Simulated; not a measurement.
# ScAg, PBE: a self-consistent calculation at fixed positions

Program: an electronic-structure code (development build), plane waves with its own PAW datasets. The cell is strained, with displaced atoms. It was generated, and needn't be a real material.

## Input

Lengths are in Å, energies in eV and positions fractional. Keys for the starting density, mixing and convergence are left out.

```yaml
crystal:
  lattice:
    - [3.459344, 0.078919, 0.008092]
    - [0.078919, 3.444623, -0.068609]
    - [0.008092, -0.068609, 3.408613]
  atoms:
    - { symbol: Sc, position: [0.472057, 0.544999, 0.506805] }
    - { symbol: Ag, position: [0.958841, 0.959837, 0.042925] }
kpoints:
  mp_grid: { grid: [5, 5, 5], shift: [0.0, 0.0, 0.5] }
magnetization:
  spin_polarized: false
scf:
  occupations: { method: fermi_dirac }
  lower_state_search: "off"
hamiltonian:
  pseudopotentials: { kind: paw }
  xc: pbe
basis:
  ecutwfc: 420
```

## Result

- Free energy: -9726.8253 eV per cell, -4863.4126 eV per atom (its zero depends on the PAW datasets)
- Energy extrapolated to zero smearing: -9726.7994 eV per cell
- Valence electrons: 30
- k-points at the start of the run: 63
- Spin: not polarised

Electrons near each atom are the smooth valence density's integral over a sphere (radii in Å: Sc 1.40, Ag 1.40). The spheres may overlap, only waves up to 11 Å⁻¹ are summed, and the values aren't ionic charges.

| Atom | Electrons |
|---|---|
| Sc 1 | 9.48 |
| Ag 2 | 18.18 |

Long-wave Fourier components of the smooth valence density, as its integral over the cell times exp(-iG·r), in electrons:

| h k l | d, Å | Re | Im |
|---|---|---|---|
| 1 0 0 | 3.457 | 6.49 | 2.32 |
| 0 1 0 | 3.440 | 6.68 | 5.44 |
| 0 0 1 | 3.406 | 6.33 | -3.38 |
| 1 1 0 | 2.496 | 14.6 | 4.69 |
| 0 1 -1 | 2.471 | 14.3 | 4.07 |
| 1 0 1 | 2.434 | 15.6 | 0.56 |
| 1 0 -1 | 2.419 | 14.0 | 6.35 |
| 1 -1 0 | 2.384 | 14.8 | 2.29 |
| 0 1 1 | 2.373 | 15.0 | -1.78 |
| 1 1 -1 | 2.038 | 1.77 | 6.23 |
| 1 1 1 | 1.990 | 3.90 | 2.57 |
| 1 -1 1 | 1.983 | 4.13 | -3.77 |
| 1 -1 -1 | 1.925 | 4.09 | 0.25 |
| 2 0 0 | 1.728 | 8.79 | 4.39 |

This state isn't known to be the ground state.
